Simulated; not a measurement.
# Sn2Y2Au2, HSE06: a self-consistent calculation at fixed positions

Program: an electronic-structure code (development build), plane waves with its own PAW datasets. The cell is strained, with displaced atoms. It was generated, and needn't be a real material.

## Input

Lengths are in Å, energies in eV and positions fractional. Keys for the starting density, mixing and convergence are left out.

```yaml
crystal:
  lattice:
    - [2.249983, 3.981672, -0.008335]
    - [-2.219043, 3.963809, 0.000815]
    - [-0.014552, -0.006905, 7.236909]
  atoms:
    - { symbol: Sn, position: [0.724781, 0.690977, 0.492437] }
    - { symbol: Sn, position: [0.332454, 0.302322, 0.977245] }
    - { symbol: "Y", position: [0.97925, 0.082481, 0.289807] }
    - { symbol: "Y", position: [0.97469, 0.036589, 0.727433] }
    - { symbol: Au, position: [0.729582, 0.682474, 0.089422] }
    - { symbol: Au, position: [0.346864, 0.359083, 0.57182] }
kpoints:
  mp_grid: { grid: [3, 3, 2], shift: [0, 0, 0] }
magnetization:
  spin_polarized: false
scf:
  occupations: { method: cold, width: 0.0344 }
hamiltonian:
  pseudopotentials: { kind: paw }
  xc: hse06
basis:
  ecutwfc: 420
```

## Result

The hybrid ran on the mesh above. Its free energy and density were then corrected to a 5×5×3 mesh, by adding the change that a PBE run showed between the two meshes.

- Free energy: -46066.4305 eV per cell, -7677.7384 eV per atom (its zero depends on the PAW datasets)
- Valence electrons: 88
- k-points at the start of the run: 10
- Spin: not polarised

Electrons near each atom are the smooth valence density's integral over a sphere (radii in Å: Sn 1.40, Y 1.40, Au 1.40). The spheres may overlap, only waves up to 11 Å⁻¹ are summed, and the values aren't ionic charges.

| Atom | Electrons |
|---|---|
| Sn 1 | 12.70 |
| Sn 2 | 12.52 |
| Y 3 | 8.98 |
| Y 4 | 9.03 |
| Au 5 | 18.14 |
| Au 6 | 18.24 |

Long-wave Fourier components of the smooth valence density, as the integral over the cell of the density times exp(-iG·r), in electrons:

| h k l | d, Å | Re | Im |
|---|---|---|---|
| 0 0 1 | 7.237 | -4.64 | -0.31 |
| 1 1 0 | 3.973 | -18.1 | 5.62 |
| 1 0 0 | 3.908 | -2.98 | 5.64 |
| 0 1 0 | 3.882 | -9.15 | -3.09 |
| 0 0 2 | 3.618 | 21.1 | -18.0 |
| 1 1 -1 | 3.485 | 5.65 | -9.69 |
| 1 1 1 | 3.480 | -18.9 | -0.68 |
| 1 0 -1 | 3.445 | -13.1 | 6.33 |
| 1 0 1 | 3.432 | 12.9 | 0.56 |
| 0 1 1 | 3.425 | 12.0 | 2.89 |
| 0 1 -1 | 3.417 | -9.71 | 3.30 |
| 1 1 -2 | 2.678 | -27.1 | -1.75 |
| 1 1 2 | 2.673 | -22.0 | 16.2 |
| 1 0 -2 | 2.661 | -20.6 | -6.44 |

This state isn't known to be the ground state.
